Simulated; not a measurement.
# Rb2B2H8, r2SCAN: a self-consistent calculation at fixed positions

Program: an electronic-structure code (development build), plane waves with its own PAW datasets. The cell matches entry 4315655 of the Crystallography Open Database, at 0.992 times its volume per atom.

## Input

Lengths are in Å, energies in eV and positions fractional. Keys for the starting density, mixing and convergence are left out.

```yaml
crystal:
  lattice:
    - [0.0, 4.991923, 0.0]
    - [4.991923, 0.0, 0.0]
    - [2.495961, 2.495961, -3.897294]
  atoms:
    - { symbol: Rb, position: [0.2329, 0.2329, 0.5342] }
    - { symbol: Rb, position: [0.7671, 0.7671, 0.4658] }
    - { symbol: B, position: [0.5, 0.0, 0.0] }
    - { symbol: B, position: [0.0, 0.5, 0.0] }
    - { symbol: H, position: [0.4551, 0.2043, 0.8406] }
    - { symbol: H, position: [0.7957, 0.2957, 0.1594] }
    - { symbol: H, position: [0.7043, 0.9551, 0.8406] }
    - { symbol: H, position: [0.0449, 0.5449, 0.1594] }
    - { symbol: H, position: [0.5449, 0.0449, 0.1594] }
    - { symbol: H, position: [0.2043, 0.4551, 0.8406] }
    - { symbol: H, position: [0.2957, 0.7957, 0.1594] }
    - { symbol: H, position: [0.9551, 0.7043, 0.8406] }
kpoints:
  mp_grid: { grid: [4, 4, 5], shift: [0.5, 0.5, 0.0] }
magnetization:
  spin_polarized: false
scf:
  occupations: { method: fermi_dirac }
  lower_state_search: "off"
hamiltonian:
  pseudopotentials: { kind: paw }
  xc: r2scan
basis:
  ecutwfc: 500
```

## Result

- Free energy: -6997.0261 eV per cell, -583.0855 eV per atom (its zero depends on the PAW datasets)
- Energy extrapolated to zero smearing: -6997.0261 eV per cell
- Valence electrons: 32
- k-points at the start of the run: 26
- Spin: not polarised

Electrons near each atom are the smooth valence density's integral over a sphere (radii in Å: Rb 1.40, B 1.15, H 0.66). The spheres may overlap, only waves up to 11 Å⁻¹ are summed, and the values aren't ionic charges.

| Atom | Electrons |
|---|---|
| Rb 1 | 7.58 |
| Rb 2 | 7.58 |
| B 3 | 4.36 |
| B 4 | 4.36 |
| H 5 | 0.93 |
| H 6 | 0.93 |
| H 7 | 0.93 |
| H 8 | 0.93 |
| H 9 | 0.93 |
| H 10 | 0.93 |
| H 11 | 0.93 |
| H 12 | 0.93 |

Long-wave Fourier components of the smooth valence density, as its integral over the cell times exp(-iG·r), in electrons:

| h k l | d, Å | Re | Im |
|---|---|---|---|
| 0 1 0 | 4.204 | 1.24 | 0.00 |
| 0 1 1 | 4.204 | 1.24 | 0.00 |
| 1 0 0 | 4.204 | 1.24 | 0.00 |
| 1 0 1 | 4.204 | 1.24 | 0.00 |
| 0 0 1 | 3.897 | -2.94 | 0.00 |
| 1 -1 0 | 3.530 | 2.98 | 0.00 |
| 1 1 1 | 3.530 | 2.98 | 0.00 |
| 1 1 0 | 2.616 | -10.6 | 2.24 |
| 1 1 2 | 2.616 | -10.6 | -2.24 |
| 1 -1 1 | 2.616 | -10.6 | 2.24 |
| 1 -1 -1 | 2.616 | -10.6 | -2.24 |
| 0 2 1 | 2.496 | 8.69 | 0.00 |
| 2 0 1 | 2.496 | 8.69 | 0.00 |
| 0 1 2 | 2.305 | -1.69 | 0.00 |

This state isn't known to be the ground state.
